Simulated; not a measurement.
# InP, r2SCAN: a self-consistent calculation at fixed positions

Program: an electronic-structure code (development build), plane waves with its own PAW datasets. The cell is a known structure type with other elements put in, then strained and with its atoms displaced. It was generated, and needn't be a real material.

## Input

Lengths are in Å, energies in eV and positions fractional. Keys for the starting density, mixing and convergence are left out.

```yaml
crystal:
  lattice:
    - [0.036946, 2.95225, 2.939021]
    - [3.0451, -0.015744, 2.99171]
    - [3.086025, 3.045865, -0.056669]
  atoms:
    - { symbol: In, position: [0.963289, 0.047349, 0.063269] }
    - { symbol: P, position: [0.216114, 0.306211, 0.275117] }
kpoints:
  mp_grid: { grid: [5, 5, 5], shift: [0.0, 0.5, 0.0] }
magnetization:
  spin_polarized: false
scf:
  occupations: { method: methfessel_paxton, width: 0.0341 }
  lower_state_search: "off"
hamiltonian:
  pseudopotentials: { kind: paw }
  xc: r2scan
basis:
  ecutwfc: 500
```

## Result

- Free energy: -6371.6031 eV per cell, -3185.8015 eV per atom (its zero depends on the PAW datasets)
- Energy extrapolated to zero smearing: -6371.6031 eV per cell
- Valence electrons: 18
- k-points at the start of the run: 63
- Spin: not polarised

Electrons near each atom are the smooth valence density's integral over a sphere (radii in Å: In 1.40, P 1.39). The spheres may overlap, only waves up to 11 Å⁻¹ are summed, and the values aren't ionic charges.

| Atom | Electrons |
|---|---|
| In 1 | 11.46 |
| P 2 | 4.50 |

Long-wave Fourier components of the smooth valence density, as its integral over the cell times exp(-iG·r), in electrons:

| h k l | d, Å | Re | Im |
|---|---|---|---|
| 0 0 1 | 3.556 | 7.53 | -5.76 |
| 0 1 0 | 3.493 | 7.27 | -4.76 |
| 1 1 1 | 3.467 | 8.25 | -1.47 |
| 1 0 0 | 3.411 | 8.60 | -0.37 |
| 0 1 1 | 3.046 | 4.26 | -3.99 |
| 1 0 1 | 3.005 | 5.67 | -1.35 |
| 1 1 0 | 2.992 | 5.77 | -0.25 |
| 1 1 2 | 2.167 | 3.92 | -4.30 |
| 0 1 -1 | 2.160 | 5.80 | 0.45 |
| 1 0 -1 | 2.135 | 4.67 | 3.26 |
| 1 2 1 | 2.134 | 4.14 | -3.89 |
| 1 -1 0 | 2.112 | 4.81 | 2.83 |
| 2 1 1 | 2.083 | 5.28 | -1.21 |
| 0 1 2 | 1.851 | 1.94 | -3.72 |

This state isn't known to be the ground state.
